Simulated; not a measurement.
# Cr7BeTi4, PBE +U: a self-consistent calculation at fixed positions

Program: an electronic-structure code (development build), plane waves with its own PAW datasets. The cell is a crystal's, with a point defect. It was generated, and needn't be a real material.

## Input

Lengths are in Å, energies in eV and positions fractional. Keys for the starting density, mixing and convergence are left out.

```yaml
crystal:
  lattice:
    - [4.857011, -0.184682, -0.028239]
    - [-2.588446, 4.614633, 0.007202]
    - [-0.045835, -0.012964, 8.122755]
  atoms:
    - { symbol: Cr, position: [0.837583, 0.650174, 0.249018] }
    - { symbol: Be, position: [0.153942, 0.830621, 0.759477] }
    - { symbol: Cr, position: [0.362734, 0.186024, 0.249421] }
    - { symbol: Cr, position: [0.177456, 0.334942, 0.747649] }
    - { symbol: Cr, position: [0.846174, 0.15331, 0.249147] }
    - { symbol: Cr, position: [0.674076, 0.819608, 0.763171] }
    - { symbol: Cr, position: [0.006193, 0.006712, 0.999633] }
    - { symbol: Cr, position: [0.012582, 0.015406, 0.498552] }
    - { symbol: Ti, position: [0.34135, 0.642201, 0.056786] }
    - { symbol: Ti, position: [0.682736, 0.324212, 0.554381] }
    - { symbol: Ti, position: [0.333141, 0.670372, 0.442834] }
    - { symbol: Ti, position: [0.670997, 0.354417, 0.938286] }
kpoints:
  mp_grid: { grid: [4, 4, 3], shift: [0.5, 0.5, 0.5] }
magnetization:
  spin_polarized: false
scf:
  occupations: { method: gaussian, width: 0.2329 }
  lower_state_search: "off"
hamiltonian:
  pseudopotentials: { kind: paw }
  xc: pbe
  hubbard:
    projectors: all-electron-ortho-atomic
    sites: [{ species: Ti, l: d, u_eff: 5.98 }]
basis:
  ecutwfc: 420
```

## Result

- Free energy: -33711.8151 eV per cell, -2809.3179 eV per atom (its zero depends on the PAW datasets)
- Energy extrapolated to zero smearing: -33711.6557 eV per cell
- Valence electrons: 148
- k-points at the start of the run: 24
- Spin: not polarised

Electrons near each atom are the smooth valence density's integral over a sphere (radii in Å: Cr 1.40, Be 1.31, Ti 1.40). The spheres may overlap, only waves up to 11 Å⁻¹ are summed, and the values aren't ionic charges.

| Atom | Electrons |
|---|---|
| Cr 1 | 13.66 |
| Be 2 | 2.00 |
| Cr 3 | 13.80 |
| Cr 4 | 13.60 |
| Cr 5 | 13.73 |
| Cr 6 | 13.67 |
| Cr 7 | 13.73 |
| Cr 8 | 13.63 |
| Ti 9 | 10.71 |
| Ti 10 | 10.69 |
| Ti 11 | 10.66 |
| Ti 12 | 10.71 |

Eigenvalues of the Hubbard occupation matrices (for one spin):

- Ti 9 3d: 0.12 0.15 0.16 0.26 0.58
- Ti 10 3d: 0.12 0.12 0.15 0.20 0.70
- Ti 11 3d: 0.11 0.14 0.15 0.20 0.66
- Ti 12 3d: 0.12 0.13 0.16 0.24 0.65

Long-wave Fourier components of the smooth valence density, as its integral over the cell times exp(-iG·r), in electrons:

| h k l | d, Å | Re | Im |
|---|---|---|---|
| 0 0 1 | 8.122 | 1.04 | -11.5 |
| 0 1 0 | 4.513 | 6.86 | -11.1 |
| 1 -1 0 | 4.407 | 24.1 | 8.78 |
| 1 0 0 | 4.146 | 10.6 | 8.69 |
| 0 0 2 | 4.061 | -7.75 | 2.22 |
| 0 1 -1 | 3.951 | -0.52 | 6.38 |
| 0 1 1 | 3.939 | -3.27 | -2.84 |
| 1 -1 -1 | 3.888 | 19.8 | -6.23 |
| 1 -1 1 | 3.860 | -11.7 | 6.46 |
| 1 0 -1 | 3.710 | -1.55 | 5.21 |
| 1 0 1 | 3.675 | -0.85 | -2.79 |
| 0 1 -2 | 3.025 | 6.40 | 5.71 |
| 0 1 2 | 3.013 | 1.74 | 7.17 |
| 1 -1 -2 | 3.000 | -6.85 | -6.08 |

This state isn't known to be the ground state.
